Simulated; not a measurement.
# TlSm, PBE: a self-consistent calculation at fixed positions

Program: an electronic-structure code (development build), plane waves with its own PAW datasets. The cell is a known structure type with other elements put in, then strained and with its atoms displaced. It was generated, and needn't be a real material.

## Input

Lengths are in Å, energies in eV and positions fractional. Keys for the starting density, mixing and convergence are left out.

```yaml
crystal:
  lattice:
    - [3.823455, -0.037494, 0.075444]
    - [-0.037494, 3.838447, -0.094848]
    - [0.075444, -0.094848, 4.01951]
  atoms:
    - { symbol: Tl, position: [0.936534, 0.029142, 0.991572] }
    - { symbol: Sm, position: [0.462191, 0.470944, 0.52879] }
kpoints:
  mp_grid: { grid: [5, 5, 5], shift: [0.5, 0.0, 0.5] }
magnetization:
  spin_polarized: false
scf:
  occupations: { method: fermi_dirac }
  lower_state_search: "off"
hamiltonian:
  pseudopotentials: { kind: paw }
  xc: pbe
basis:
  ecutwfc: 420
```

## Result

- Free energy: -19684.9123 eV per cell, -9842.4561 eV per atom (its zero depends on the PAW datasets)
- Energy extrapolated to zero smearing: -19684.5259 eV per cell
- Valence electrons: 29
- k-points at the start of the run: 63
- Spin: not polarised

Electrons near each atom are the smooth valence density's integral over a sphere (radii in Å: Tl 1.40, Sm 1.40). The spheres may overlap, only waves up to 11 Å⁻¹ are summed, and the values aren't ionic charges.

| Atom | Electrons |
|---|---|
| Tl 1 | 11.39 |
| Sm 2 | 13.69 |

Long-wave Fourier components of the smooth valence density, as its integral over the cell times exp(-iG·r), in electrons:

| h k l | d, Å | Re | Im |
|---|---|---|---|
| 0 0 1 | 4.014 | -1.79 | 2.45 |
| 0 1 0 | 3.835 | -1.86 | -3.52 |
| 1 0 0 | 3.821 | -2.28 | 0.89 |
| 0 1 -1 | 2.841 | 14.0 | 1.40 |
| 1 0 1 | 2.821 | 13.9 | 3.25 |
| 1 -1 0 | 2.732 | 13.0 | 3.82 |
| 1 0 -1 | 2.717 | 12.9 | 5.25 |
| 0 1 1 | 2.709 | 13.8 | -0.78 |
| 1 1 0 | 2.682 | 12.9 | 4.44 |
| 1 -1 1 | 2.325 | -2.62 | 3.72 |
| 1 1 -1 | 2.237 | -0.65 | -2.79 |
| 1 1 1 | 2.223 | -1.65 | -0.27 |
| 1 -1 -1 | 2.197 | -2.09 | 0.81 |
| 0 0 2 | 2.007 | 8.60 | -1.44 |

This state isn't known to be the ground state.
